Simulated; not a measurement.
# O8Sb2Ga2, r2SCAN: a self-consistent calculation at fixed positions

Program: an electronic-structure code (development build), plane waves with its own PAW datasets. The cell is a known structure type with other elements put in, at an estimated volume. It was generated, and needn't be a real material.

## Input

Lengths are in Å, energies in eV and positions fractional. Keys for the starting density, mixing and convergence are left out.

```yaml
crystal:
  lattice:
    - [0.0, 4.057465, 0.0]
    - [6.772964, -2.028733, 0.0]
    - [2.175341, 0.0, -6.73499]
  atoms:
    - { symbol: O, position: [0.11344, 0.27468, 0.4853] }
    - { symbol: O, position: [0.83876, 0.72532, 0.5147] }
    - { symbol: O, position: [0.25313, 0.51886, 0.8539] }
    - { symbol: O, position: [0.73427, 0.48114, 0.1461] }
    - { symbol: Sb, position: [0.10317, 0.20634, 0.76946] }
    - { symbol: Sb, position: [0.89683, 0.79366, 0.23054] }
    - { symbol: O, position: [0.37116, 0.72492, 0.201] }
    - { symbol: O, position: [0.64624, 0.27508, 0.799] }
    - { symbol: O, position: [0.08013, 0.10966, 0.1391] }
    - { symbol: O, position: [0.97047, 0.89034, 0.8609] }
    - { symbol: Ga, position: [0.20479, 0.39422, 0.18645] }
    - { symbol: Ga, position: [0.81057, 0.60578, 0.81355] }
kpoints:
  mp_grid: { grid: [5, 3, 3], shift: [0.5, 0.5, 0.5] }
magnetization:
  spin_polarized: false
scf:
  occupations: { method: fermi_dirac }
  lower_state_search: "off"
hamiltonian:
  pseudopotentials: { kind: paw }
  xc: r2scan
basis:
  ecutwfc: 500
```

## Result

- Free energy: -25122.5266 eV per cell, -2093.5439 eV per atom (its zero depends on the PAW datasets)
- Energy extrapolated to zero smearing: -25122.5197 eV per cell
- Valence electrons: 104
- k-points at the start of the run: 23
- Spin: not polarised

Electrons near each atom are the smooth valence density's integral over a sphere (radii in Å: O 0.95, Sb 1.40, Ga 1.40). The spheres may overlap, only waves up to 11 Å⁻¹ are summed, and the values aren't ionic charges.

| Atom | Electrons |
|---|---|
| O 1 | 5.68 |
| O 2 | 5.68 |
| O 3 | 5.61 |
| O 4 | 5.61 |
| Sb 5 | 13.13 |
| Sb 6 | 13.13 |
| O 7 | 5.65 |
| O 8 | 5.65 |
| O 9 | 5.63 |
| O 10 | 5.63 |
| Ga 11 | 11.96 |
| Ga 12 | 11.96 |

Long-wave Fourier components of the smooth valence density, as the integral over the cell of the density times exp(-iG·r), in electrons:

| h k l | d, Å | Re | Im |
|---|---|---|---|
| 0 0 1 | 6.735 | 18.4 | 0.00 |
| 0 1 0 | 6.445 | -17.3 | 0.00 |
| 0 1 1 | 5.594 | 7.43 | 0.00 |
| 0 1 -1 | 4.073 | -16.8 | 0.00 |
| 1 0 0 | 3.870 | 31.6 | -0.49 |
| 1 -1 0 | 3.870 | 31.6 | -0.49 |
| 1 0 1 | 3.498 | -6.10 | -0.11 |
| 1 -1 -1 | 3.498 | -6.10 | -0.11 |
| 0 1 2 | 3.452 | 2.56 | 0.00 |
| 0 0 2 | 3.368 | -33.4 | 0.00 |
| 0 2 1 | 3.333 | 31.3 | 0.00 |
| 1 0 -1 | 3.229 | 8.97 | -3.59 |
| 1 -1 1 | 3.229 | 8.97 | -3.59 |
| 0 2 0 | 3.223 | -18.1 | 0.00 |

This state isn't known to be the ground state.
